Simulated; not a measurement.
# Ag4Na4O4, a composed functional: a self-consistent calculation at fixed positions

Program: an electronic-structure code (development build), plane waves with its own PAW datasets. The cell is strained, with displaced atoms. It was generated, and needn't be a real material.

## Input

Lengths are in Å, energies in eV and positions fractional. Keys for the starting density, mixing and convergence are left out.

```yaml
crystal:
  lattice:
    - [0.183892, 0.005541, 4.653721]
    - [5.103542, -4.751307, 2.510735]
    - [4.75801, 4.589668, -2.13156]
  atoms:
    - { symbol: Ag, position: [0.167381, 0.989394, 0.298524] }
    - { symbol: Ag, position: [0.152302, 0.679643, 0.002255] }
    - { symbol: Ag, position: [0.830893, 0.002919, 0.69071] }
    - { symbol: Ag, position: [0.854936, 0.29198, 0.001682] }
    - { symbol: Na, position: [0.510038, 0.656266, 0.660868] }
    - { symbol: Na, position: [0.142794, 0.363745, 0.660765] }
    - { symbol: Na, position: [0.486934, 0.334807, 0.333229] }
    - { symbol: Na, position: [0.839599, 0.646401, 0.360295] }
    - { symbol: O, position: [0.031845, 0.294304, 0.312569] }
    - { symbol: O, position: [0.345684, 0.676142, 0.29816] }
    - { symbol: O, position: [0.011821, 0.679895, 0.703837] }
    - { symbol: O, position: [0.669467, 0.307028, 0.686653] }
kpoints:
  mp_grid: { grid: [4, 3, 3], shift: [0.5, 0.5, 0.0] }
magnetization:
  spin_polarized: false
scf:
  occupations: { method: fermi_dirac, width: 0.0141 }
  lower_state_search: "off"
hamiltonian:
  pseudopotentials: { kind: paw }
  xc: { exchange: r2scan, correlation: pbe }
basis:
  ecutwfc: 500
```

## Result

- Free energy: -38642.6057 eV per cell, -3220.2171 eV per atom (its zero depends on the PAW datasets)
- Energy extrapolated to zero smearing: -38642.6057 eV per cell
- Valence electrons: 136
- k-points at the start of the run: 18
- Spin: not polarised

Electrons near each atom are the smooth valence density's integral over a sphere (radii in Å: Ag 1.40, Na 1.40, O 0.95). The spheres may overlap, only waves up to 11 Å⁻¹ are summed, and the values aren't ionic charges.

| Atom | Electrons |
|---|---|
| Ag 1 | 18.07 |
| Ag 2 | 18.31 |
| Ag 3 | 18.04 |
| Ag 4 | 18.14 |
| Na 5 | 8.38 |
| Na 6 | 8.45 |
| Na 7 | 8.43 |
| Na 8 | 8.44 |
| O 9 | 5.64 |
| O 10 | 5.67 |
| O 11 | 5.68 |
| O 12 | 5.64 |

Long-wave Fourier components of the smooth valence density, as the integral over the cell of the density times exp(-iG·r), in electrons:

| h k l | d, Å | Re | Im |
|---|---|---|---|
| 0 1 0 | 6.891 | -5.27 | -0.75 |
| 0 0 1 | 6.662 | -2.95 | -0.33 |
| 0 1 1 | 4.917 | -9.38 | -2.35 |
| 0 1 -1 | 4.671 | -8.31 | 0.45 |
| 1 1 0 | 4.331 | 31.5 | 1.83 |
| 1 0 0 | 4.165 | 31.6 | -1.18 |
| 1 1 -1 | 4.151 | 38.5 | 1.83 |
| 1 0 -1 | 4.078 | 39.0 | -3.36 |
| 0 2 0 | 3.445 | -16.0 | -4.44 |
| 0 0 2 | 3.331 | -19.5 | -1.72 |
| 1 2 0 | 3.313 | -3.86 | -3.21 |
| 1 1 1 | 3.268 | -8.38 | -0.30 |
| 1 2 -1 | 3.193 | -12.1 | -3.90 |
| 1 0 1 | 3.159 | -9.14 | -0.68 |

This state isn't known to be the ground state.
